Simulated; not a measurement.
# Ga2Na2P4Rb4, r2SCAN: a self-consistent calculation at fixed positions

Program: an electronic-structure code (development build), plane waves with its own PAW datasets. The cell is a known structure type with other elements put in, at an estimated volume, with no exact symmetry. It was generated, and needn't be a real material.

## Input

Lengths are in Å, energies in eV and positions fractional. Keys for the starting density, mixing and convergence are left out.

```yaml
crystal:
  lattice:
    - [-0.0671398, -0.00592049, 6.75172659]
    - [6.90850973, -0.03279019, -0.06936289]
    - [3.45190004, 7.47681631, -3.41724545]
  atoms:
    - { symbol: Ga, position: [0.772646, 0.496763, 0.997115] }
    - { symbol: Ga, position: [0.28111, 0.517141, 0.023667] }
    - { symbol: Na, position: [0.243013, 0.964408, 0.962962] }
    - { symbol: Na, position: [0.718948, 0.972584, 0.997194] }
    - { symbol: P, position: [0.601147, 0.587404, 0.183181] }
    - { symbol: P, position: [0.435016, 0.403408, 0.806217] }
    - { symbol: P, position: [0.909306, 0.777291, 0.81969] }
    - { symbol: P, position: [0.054609, 0.19942, 0.196783] }
    - { symbol: Rb, position: [0.805876, 0.423921, 0.678587] }
    - { symbol: Rb, position: [0.15353, 0.579221, 0.336292] }
    - { symbol: Rb, position: [0.693421, 0.055863, 0.358266] }
    - { symbol: Rb, position: [0.319945, 0.960653, 0.649297] }
kpoints:
  mp_grid: { grid: [3, 3, 3], shift: [0.0, 0.0, 0.0] }
magnetization:
  spin_polarized: false
scf:
  occupations: { method: fermi_dirac }
  lower_state_search: "off"
hamiltonian:
  pseudopotentials: { kind: paw }
  xc: r2scan
basis:
  ecutwfc: 500
```

## Result

- Free energy: -26711.6581 eV per cell, -2225.9715 eV per atom (its zero depends on the PAW datasets)
- Energy extrapolated to zero smearing: -26711.6577 eV per cell
- Valence electrons: 100
- k-points at the start of the run: 14
- Spin: not polarised

Electrons near each atom are the smooth valence density's integral over a sphere (radii in Å: Ga 1.40, Na 1.40, P 1.39, Rb 1.40). The spheres may overlap, only waves up to 11 Å⁻¹ are summed, and the values aren't ionic charges.

| Atom | Electrons |
|---|---|
| Ga 1 | 12.09 |
| Ga 2 | 11.92 |
| Na 3 | 8.30 |
| Na 4 | 8.31 |
| P 5 | 4.52 |
| P 6 | 4.33 |
| P 7 | 4.46 |
| P 8 | 4.35 |
| Rb 9 | 7.51 |
| Rb 10 | 7.48 |
| Rb 11 | 7.49 |
| Rb 12 | 7.48 |

Long-wave Fourier components of the smooth valence density, as its integral over the cell times exp(-iG·r), in electrons:

| h k l | d, Å | Re | Im |
|---|---|---|---|
| 0 0 1 | 7.490 | 30.7 | 1.01 |
| 0 1 0 | 6.295 | -11.4 | 3.49 |
| 0 1 1 | 6.250 | -12.6 | 7.67 |
| 1 0 -1 | 6.159 | -1.13 | 3.45 |
| 1 0 0 | 6.150 | -0.54 | 2.67 |
| 1 -1 -1 | 4.877 | -11.0 | -0.23 |
| 1 1 0 | 4.780 | 1.88 | -0.99 |
| 1 -1 0 | 4.097 | -8.62 | -1.79 |
| 1 -1 -2 | 4.077 | 1.27 | 4.53 |
| 0 1 -1 | 4.065 | -8.64 | 1.58 |
| 1 1 -1 | 4.044 | -9.12 | -1.05 |
| 0 1 2 | 4.028 | -4.42 | 10.3 |
| 1 0 -2 | 4.018 | -1.44 | -2.70 |
| 1 1 1 | 4.015 | 13.4 | -1.59 |

This state isn't known to be the ground state.
